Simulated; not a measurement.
# H6Cs2Mn2, r2SCAN with spin-orbit coupling: a self-consistent calculation at fixed positions

Program: an electronic-structure code (development build), plane waves with its own PAW datasets. The cell is a known structure type with other elements put in, at an estimated volume. It was generated, and needn't be a real material.

## Input

Lengths are in Å, energies in eV and positions fractional. Keys for the starting density, mixing and convergence are left out.

```yaml
crystal:
  lattice:
    - [5.250733, 0.0, 0.0]
    - [0.0, 6.115056, 0.0]
    - [-2.493411, 0.0, 7.687628]
  atoms:
    - { symbol: H, position: [0.907, 0.25, 0.6392] }
    - { symbol: H, position: [0.093, 0.75, 0.3608] }
    - { symbol: Cs, position: [0.1822, 0.75, 0.769] }
    - { symbol: Cs, position: [0.8178, 0.25, 0.231] }
    - { symbol: H, position: [0.6969, 0.4513, 0.8276] }
    - { symbol: H, position: [0.3031, 0.9513, 0.1724] }
    - { symbol: H, position: [0.3031, 0.5487, 0.1724] }
    - { symbol: H, position: [0.6969, 0.0487, 0.8276] }
    - { symbol: Mn, position: [0.761, 0.25, 0.7614] }
    - { symbol: Mn, position: [0.239, 0.75, 0.2386] }
kpoints:
  mp_grid: { grid: [4, 3, 3], shift: [0.5, 0.5, 0.0] }
magnetization:
  noncollinear: true
  spin_orbit: true
scf:
  occupations: { method: fermi_dirac }
hamiltonian:
  pseudopotentials: { kind: paw_fr }
  xc: r2scan
basis:
  ecutwfc: 500
```

## Result

- Free energy: -19238.2218 eV per cell, -1923.8222 eV per atom (its zero depends on the PAW datasets)
- Energy extrapolated to zero smearing: -19238.0860 eV per cell
- Valence electrons: 54
- k-points at the start of the run: 12
- Spin: spinor wavefunctions, with every site's spin moment under 0.01 μB

Electrons near each atom are the smooth valence density's integral over a sphere (radii in Å: H 0.66, Cs 1.40, Mn 1.40). The spheres may overlap, only waves up to 11 Å⁻¹ are summed, and the values aren't ionic charges.

| Atom | Electrons |
|---|---|
| H 1 | 0.78 |
| H 2 | 0.78 |
| Cs 3 | 6.67 |
| Cs 4 | 6.67 |
| H 5 | 0.79 |
| H 6 | 0.79 |
| H 7 | 0.79 |
| H 8 | 0.79 |
| Mn 9 | 15.02 |
| Mn 10 | 15.02 |

Long-wave Fourier components of the smooth valence density, as its integral over the cell times exp(-iG·r), in electrons:

| h k l | d, Å | Re | Im |
|---|---|---|---|
| 0 0 1 | 7.688 | 4.38 | 0.00 |
| 1 0 0 | 4.995 | 6.94 | 0.00 |
| 1 0 -1 | 4.942 | 18.3 | 0.00 |
| 0 1 1 | 4.786 | 16.8 | 0.00 |
| 0 1 -1 | 4.786 | -16.8 | 0.00 |
| 1 1 0 | 3.868 | 33.7 | 0.00 |
| 1 -1 0 | 3.868 | -33.7 | 0.00 |
| 1 1 -1 | 3.844 | 3.60 | 0.00 |
| 1 -1 -1 | 3.844 | -3.60 | 0.00 |
| 0 0 2 | 3.844 | -34.3 | 0.00 |
| 1 0 1 | 3.699 | -20.0 | 0.00 |
| 1 0 -2 | 3.636 | -1.10 | 0.00 |
| 0 1 2 | 3.254 | 0.67 | 0.00 |
| 0 1 -2 | 3.254 | -0.67 | 0.00 |

A later search on this cell and these settings reached a state 588 meV per atom lower, so the state above isn't the ground state.
